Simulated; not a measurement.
# Fe2Nb2O6, PBE +U: a self-consistent calculation at fixed positions

Program: an electronic-structure code (development build), plane waves with its own PAW datasets. The cell is a known structure type with other elements put in, at an estimated volume. It was generated, and needn't be a real material.

## Input

Lengths are in Å, energies in eV and positions fractional. Keys for the starting density, mixing and convergence are left out.

```yaml
crystal:
  lattice:
    - [2.58998808, 4.48598713, 0.0]
    - [-2.58998808, 4.48598713, 0.0]
    - [-2.58998808, 1.49532602, 4.77966958]
  atoms:
    - { symbol: Fe, position: [0.35537, 0.28926, 0.06611], spin: 4.0 }
    - { symbol: Fe, position: [0.64463, 0.71074, 0.93389], spin: 4.0 }
    - { symbol: Nb, position: [0.1464, 0.7072, 0.4392], spin: -1.0 }
    - { symbol: Nb, position: [0.8536, 0.2928, 0.5608], spin: -1.0 }
    - { symbol: O, position: [0.56249, 0.21577, 0.73518] }
    - { symbol: O, position: [0.22174, 0.82731, 0.73518] }
    - { symbol: O, position: [0.95095, 0.48656, 0.73518] }
    - { symbol: O, position: [0.43751, 0.78423, 0.26482] }
    - { symbol: O, position: [0.77826, 0.17269, 0.26482] }
    - { symbol: O, position: [0.04905, 0.51344, 0.26482] }
kpoints:
  mp_grid: { grid: [4, 5, 4], shift: [0.0, 0.0, 0.5] }
magnetization:
  spin_polarized: true
scf:
  occupations: { method: gaussian, width: 0.1169 }
hamiltonian:
  pseudopotentials: { kind: paw }
  xc: pbe
  hubbard:
    projectors: all-electron-ortho-atomic
    sites:
      - { species: Fe, l: d, u_eff: 2.7 }
      - { species: Nb, l: d, u_eff: 1.2 }
      - { species: O, l: p, u_eff: 5.24 }
basis:
  ecutwfc: 420
```

## Result

- Free energy: -21456.2463 eV per cell, -2145.6246 eV per atom (its zero depends on the PAW datasets)
- Energy extrapolated to zero smearing: -21456.2394 eV per cell
- Valence electrons: 94
- k-points at the start of the run: 40 (the crystal's symmetry wasn't imposed)
- Spin: collinear
- Total spin moment of the cell: about 6.0 μB

Electrons near each atom are the smooth valence density's integral over a sphere (radii in Å: Fe 1.40, Nb 1.40, O 0.95). The spheres may overlap, only waves up to 11 Å⁻¹ are summed, and the values aren't ionic charges. The spin moments are the program's own, from other spheres that don't overlap.

| Atom | Electrons | Spin moment, μB |
|---|---|---|
| Fe 1 | 15.26 | 3.35 |
| Fe 2 | 15.26 | 3.35 |
| Nb 3 | 12.12 | -0.34 |
| Nb 4 | 12.12 | -0.34 |
| O 5 | 5.88 | 0.03 |
| O 6 | 5.88 | 0.03 |
| O 7 | 5.88 | 0.03 |
| O 8 | 5.88 | 0.03 |
| O 9 | 5.88 | 0.03 |
| O 10 | 5.88 | 0.03 |

Long-wave Fourier components of the smooth valence density, as its integral over the cell times exp(-iG·r), in electrons:

| h k l | d, Å | Re | Im |
|---|---|---|---|
| 0 0 1 | 4.780 | 4.26 | 0.00 |
| 0 1 1 | 4.281 | -3.16 | 0.04 |
| 1 0 0 | 4.281 | -3.15 | -0.03 |
| 1 1 0 | 4.281 | -3.14 | 0.00 |
| 0 1 0 | 3.803 | -13.8 | -0.06 |
| 1 0 -1 | 3.803 | -13.8 | 0.02 |
| 1 1 1 | 3.803 | -13.8 | -0.04 |
| 1 1 -1 | 2.800 | -27.3 | 0.03 |
| 0 1 2 | 2.800 | -27.3 | 0.07 |
| 1 0 1 | 2.800 | -27.4 | -0.05 |
| 1 -1 -1 | 2.590 | 20.2 | 0.01 |
| 1 2 1 | 2.590 | 20.2 | -0.01 |
| 2 1 0 | 2.590 | 20.2 | 0.00 |
| 1 0 -2 | 2.416 | 1.04 | 0.09 |

This state isn't known to be the ground state.
